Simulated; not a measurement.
# Ba2Si2Co2, PBE +U: a self-consistent calculation at fixed positions

Program: an electronic-structure code (development build), plane waves with its own PAW datasets. The cell is a known structure type with other elements put in, then strained and with its atoms displaced. It was generated, and needn't be a real material.

## Input

Lengths are in Å, energies in eV and positions fractional. Keys for the starting density, mixing and convergence are left out.

```yaml
crystal:
  lattice:
    - [2.150737, 3.725908, -0.029766]
    - [-2.096969, 3.694865, -0.011375]
    - [-0.040592, -0.052427, 9.591037]
  atoms:
    - { symbol: Ba, position: [0.05636, 0.909174, 0.996679] }
    - { symbol: Ba, position: [0.953567, 0.995136, 0.498707] }
    - { symbol: Si, position: [0.339587, 0.391721, 0.225984] }
    - { symbol: Si, position: [0.780922, 0.637145, 0.76128] }
    - { symbol: Co, position: [0.326367, 0.307942, 0.773783], spin: 2.25 }
    - { symbol: Co, position: [0.660027, 0.687298, 0.241844], spin: 2.25 }
kpoints:
  mp_grid: { grid: [5, 5, 2], shift: [0.5, 0.5, 0.0] }
magnetization:
  spin_polarized: true
  magnetic_field: 152.43
scf:
  occupations: { method: fermi_dirac, width: 0.0107 }
hamiltonian:
  pseudopotentials: { kind: paw }
  xc: pbe
  hubbard:
    projectors: all-electron-ortho-atomic
    sites: [{ species: Co, l: d, u_eff: 6.46 }]
basis:
  ecutwfc: 420
```

## Result

- Free energy: -23417.5287 eV per cell, -3902.9215 eV per atom (its zero depends on the PAW datasets)
- Energy extrapolated to zero smearing: -23417.5280 eV per cell
- Valence electrons: 62
- k-points at the start of the run: 26
- Spin: collinear
- Total spin moment of the cell: about 3.7 μB

Electrons near each atom are the smooth valence density's integral over a sphere (radii in Å: Ba 1.40, Si 1.40, Co 1.39). The spheres may overlap, only waves up to 11 Å⁻¹ are summed, and the values aren't ionic charges. The spin moments are the program's own, from other spheres that don't overlap.

| Atom | Electrons | Spin moment, μB |
|---|---|---|
| Ba 1 | 7.49 | -0.01 |
| Ba 2 | 7.38 | 0.00 |
| Si 3 | 3.34 | -0.11 |
| Si 4 | 3.59 | 0.00 |
| Co 5 | 16.57 | 1.75 |
| Co 6 | 16.42 | 1.80 |

Long-wave Fourier components of the smooth valence density, as its integral over the cell times exp(-iG·r), in electrons:

| h k l | d, Å | Re | Im |
|---|---|---|---|
| 0 0 1 | 9.590 | 4.13 | -0.02 |
| 0 0 2 | 4.795 | -21.7 | 2.82 |
| 1 1 0 | 3.710 | -9.70 | 2.43 |
| 1 0 0 | 3.709 | -5.16 | -0.65 |
| 0 1 0 | 3.663 | -4.11 | 2.80 |
| 1 0 -1 | 3.475 | -21.8 | -6.39 |
| 1 1 -1 | 3.473 | 16.9 | 3.03 |
| 1 1 1 | 3.447 | -20.3 | -1.66 |
| 1 0 1 | 3.445 | 18.9 | -1.72 |
| 0 1 1 | 3.424 | 20.6 | 1.49 |
| 0 1 -1 | 3.420 | -24.4 | 0.23 |
| 0 0 3 | 3.197 | -8.37 | 1.22 |
| 1 0 -2 | 2.952 | 14.7 | 0.35 |
| 1 1 -2 | 2.950 | 25.9 | 4.14 |

This state isn't known to be the ground state.
